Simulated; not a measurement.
# Si2AgPt2, r2SCAN: a self-consistent calculation at fixed positions

Program: an electronic-structure code (development build), plane waves with its own PAW datasets. The cell is a known structure type with other elements put in, then strained and with its atoms displaced. It was generated, and needn't be a real material.

## Input

Lengths are in Å, energies in eV and positions fractional. Keys for the starting density, mixing and convergence are left out.

```yaml
crystal:
  lattice:
    - [-0.097893, 3.947476, 0.059396]
    - [3.983709, -0.097893, 0.074527]
    - [1.857005, 1.85633, -4.512198]
  atoms:
    - { symbol: Si, position: [0.37351, 0.322728, 0.269158] }
    - { symbol: Si, position: [0.635144, 0.591591, 0.727631] }
    - { symbol: Ag, position: [0.992362, 0.930777, 0.058744] }
    - { symbol: Pt, position: [0.73921, 0.20087, 0.484233] }
    - { symbol: Pt, position: [0.238609, 0.763787, 0.511981] }
kpoints:
  mp_grid: { grid: [5, 5, 4], shift: [0.0, 0.5, 0.0] }
magnetization:
  spin_polarized: false
scf:
  occupations: { method: fermi_dirac }
  lower_state_search: "off"
hamiltonian:
  pseudopotentials: { kind: paw }
  xc: r2scan
basis:
  ecutwfc: 500
```

## Result

- Free energy: -33954.4642 eV per cell, -6790.8928 eV per atom (its zero depends on the PAW datasets)
- Energy extrapolated to zero smearing: -33954.4398 eV per cell
- Valence electrons: 63
- k-points at the start of the run: 51
- Spin: not polarised

Electrons near each atom are the smooth valence density's integral over a sphere (radii in Å: Si 1.40, Ag 1.40, Pt 1.40). The spheres may overlap, only waves up to 11 Å⁻¹ are summed, and the values aren't ionic charges.

| Atom | Electrons |
|---|---|
| Si 1 | 4.91 |
| Si 2 | 4.55 |
| Ag 3 | 18.13 |
| Pt 4 | 17.89 |
| Pt 5 | 17.88 |

Long-wave Fourier components of the smooth valence density, as its integral over the cell times exp(-iG·r), in electrons:

| h k l | d, Å | Re | Im |
|---|---|---|---|
| 0 0 1 | 4.575 | -14.4 | -6.02 |
| 0 1 0 | 3.701 | 15.8 | 5.99 |
| 1 0 0 | 3.663 | 12.0 | 0.75 |
| 0 1 1 | 3.598 | 4.98 | -0.55 |
| 1 0 1 | 3.580 | 13.5 | -4.25 |
| 1 -1 0 | 2.873 | -7.33 | -4.41 |
| 1 1 1 | 2.732 | -5.50 | -1.92 |
| 0 1 -1 | 2.467 | 6.33 | 7.80 |
| 1 0 -1 | 2.450 | 9.02 | 4.21 |
| 1 -1 1 | 2.439 | 24.7 | -7.66 |
| 1 -1 -1 | 2.428 | 27.0 | -0.97 |
| 1 1 0 | 2.397 | 25.5 | 7.78 |
| 0 1 2 | 2.377 | 16.6 | -2.09 |
| 1 0 2 | 2.377 | 5.78 | -6.91 |

This state isn't known to be the ground state.
